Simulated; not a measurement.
# CaSrTi2O6, r2SCAN: a self-consistent calculation at fixed positions

Program: an electronic-structure code (development build), plane waves with its own PAW datasets. The cell is a crystal's, with a point defect. It was generated, and needn't be a real material.

## Input

Lengths are in Å, energies in eV and positions fractional. Keys for the starting density, mixing and convergence are left out.

```yaml
crystal:
  lattice:
    - [0.063434, 5.97965, -0.061434]
    - [5.589386, 0.063434, -0.13992]
    - [2.925436, 3.065021, -4.088459]
  atoms:
    - { symbol: Ca, position: [0.741284, 0.269899, 0.47512] }
    - { symbol: Sr, position: [0.275602, 0.746598, 0.455764] }
    - { symbol: Ti, position: [0.004431, 0.011634, 0.983375] }
    - { symbol: Ti, position: [0.518362, 0.542577, 0.973434] }
    - { symbol: O, position: [0.272369, 0.24922, 0.465668] }
    - { symbol: O, position: [0.779099, 0.770496, 0.481717] }
    - { symbol: O, position: [0.708397, 0.261127, 0.002303] }
    - { symbol: O, position: [0.210332, 0.287031, 0.986663] }
    - { symbol: O, position: [0.269294, 0.758831, 0.03453] }
    - { symbol: O, position: [0.788307, 0.762797, 0.977462] }
kpoints:
  mp_grid: { grid: [4, 4, 5], shift: [0.0, 0.0, 0.0] }
magnetization:
  spin_polarized: false
scf:
  occupations: { method: fermi_dirac, width: 0.0192 }
  lower_state_search: "off"
hamiltonian:
  pseudopotentials: { kind: paw }
  xc: r2scan
basis:
  ecutwfc: 500
```

## Result

- Free energy: -13813.4494 eV per cell, -1381.3449 eV per atom (its zero depends on the PAW datasets)
- Energy extrapolated to zero smearing: -13813.4494 eV per cell
- Valence electrons: 80
- k-points at the start of the run: 42
- Spin: not polarised

Electrons near each atom are the smooth valence density's integral over a sphere (radii in Å: Ca 1.40, Sr 1.40, Ti 1.40, O 0.95). The spheres may overlap, only waves up to 11 Å⁻¹ are summed, and the values aren't ionic charges.

| Atom | Electrons |
|---|---|
| Ca 1 | 8.23 |
| Sr 2 | 8.02 |
| Ti 3 | 11.29 |
| Ti 4 | 11.69 |
| O 5 | 5.69 |
| O 6 | 5.71 |
| O 7 | 5.69 |
| O 8 | 5.65 |
| O 9 | 5.73 |
| O 10 | 5.70 |

Long-wave Fourier components of the smooth valence density, as its integral over the cell times exp(-iG·r), in electrons:

| h k l | d, Å | Re | Im |
|---|---|---|---|
| 1 0 1 | 4.829 | -0.88 | 0.30 |
| 1 0 0 | 4.735 | -0.66 | 1.15 |
| 0 1 1 | 4.683 | 0.40 | 1.68 |
| 0 1 0 | 4.470 | -0.94 | 1.26 |
| 1 1 1 | 4.124 | 14.1 | -4.62 |
| 1 -1 0 | 4.038 | 14.3 | 0.79 |
| 0 0 1 | 3.983 | 14.8 | -2.20 |
| 2 0 1 | 2.989 | 16.9 | -1.47 |
| 1 1 2 | 2.940 | 13.8 | 0.12 |
| 1 -1 -1 | 2.868 | 14.2 | -1.79 |
| 1 -1 1 | 2.805 | 13.3 | 6.81 |
| 1 1 0 | 2.795 | 14.0 | -0.90 |
| 0 2 1 | 2.792 | 14.0 | 2.27 |
| 2 1 2 | 2.554 | -9.34 | 3.04 |

This state isn't known to be the ground state.
